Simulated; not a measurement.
# Al8C3N4, LDA: a self-consistent calculation at fixed positions

Program: an electronic-structure code (development build), plane waves with its own PAW datasets. The cell is strained, with displaced atoms. It was generated, and needn't be a real material.

## Input

Lengths are in Å, energies in eV and positions fractional. Keys for the starting density, mixing and convergence are left out.

```yaml
crystal:
  lattice:
    - [3.119854, -0.013416, 0.025038]
    - [-1.571545, 2.688418, -0.054809]
    - [0.150906, -2.067022, 17.611625]
  atoms:
    - { symbol: Al, position: [0.730991, 0.408353, 0.065074] }
    - { symbol: Al, position: [0.265966, 0.474478, 0.681845] }
    - { symbol: C, position: [0.17393, 0.374966, 0.572643] }
    - { symbol: Al, position: [0.951094, 0.824101, 0.799046] }
    - { symbol: Al, position: [0.02382, 0.068472, 0.189882] }
    - { symbol: "N", position: [0.657462, 0.38157, 0.176958] }
    - { symbol: Al, position: [0.857185, 0.6707, 0.548718] }
    - { symbol: C, position: [0.826408, 0.620537, 0.434276] }
    - { symbol: Al, position: [0.393561, 0.67982, 0.94104] }
    - { symbol: "N", position: [0.215668, 0.572574, 0.833476] }
    - { symbol: Al, position: [0.125392, 0.276407, 0.448933] }
    - { symbol: "N", position: [0.117719, 0.165623, 0.305856] }
    - { symbol: C, position: [0.931454, 0.947893, 0.005474] }
    - { symbol: "N", position: [0.864622, 0.732833, 0.698712] }
    - { symbol: Al, position: [0.805394, 0.567184, 0.333142] }
kpoints:
  mp_grid: { grid: [7, 7, 1], shift: [0.5, 0.0, 0.5] }
magnetization:
  spin_polarized: false
scf:
  occupations: { method: fermi_dirac }
  lower_state_search: "off"
hamiltonian:
  pseudopotentials: { kind: paw }
  xc: lda
basis:
  ecutwfc: 420
```

## Result

- Free energy: -6332.2121 eV per cell, -422.1475 eV per atom (its zero depends on the PAW datasets)
- Energy extrapolated to zero smearing: -6332.1690 eV per cell
- Valence electrons: 56
- k-points at the start of the run: 25
- Spin: not polarised

Electrons near each atom are the smooth valence density's integral over a sphere (radii in Å: Al 1.40, C 1.06, N 1.02). The spheres may overlap, only waves up to 11 Å⁻¹ are summed, and the values aren't ionic charges.

| Atom | Electrons |
|---|---|
| Al 1 | 2.95 |
| Al 2 | 4.16 |
| C 3 | 4.30 |
| Al 4 | 4.28 |
| Al 5 | 3.83 |
| N 6 | 5.19 |
| Al 7 | 3.90 |
| C 8 | 4.51 |
| Al 9 | 2.94 |
| N 10 | 5.18 |
| Al 11 | 4.00 |
| N 12 | 5.17 |
| C 13 | 4.07 |
| N 14 | 5.34 |
| Al 15 | 4.05 |

Long-wave Fourier components of the smooth valence density, as its integral over the cell times exp(-iG·r), in electrons:

| h k l | d, Å | Re | Im |
|---|---|---|---|
| 0 0 1 | 17.575 | -2.76 | -0.06 |
| 0 0 2 | 8.788 | -3.17 | 0.05 |
| 0 0 3 | 5.858 | 0.18 | -0.66 |
| 0 0 4 | 4.394 | 1.41 | 0.13 |
| 0 0 5 | 3.515 | 3.31 | -0.58 |
| 0 0 6 | 2.929 | 8.10 | -1.55 |
| 1 -1 1 | 2.700 | -6.43 | -1.53 |
| 1 -1 0 | 2.698 | 7.03 | -2.16 |
| 1 0 0 | 2.683 | 8.48 | 1.04 |
| 0 1 -1 | 2.682 | 10.5 | 3.07 |
| 1 0 -1 | 2.673 | -5.31 | -1.21 |
| 0 1 0 | 2.659 | -5.91 | 0.77 |
| 0 1 -2 | 2.643 | 3.37 | 0.23 |
| 1 -1 2 | 2.640 | -3.40 | 1.02 |

This state isn't known to be the ground state.
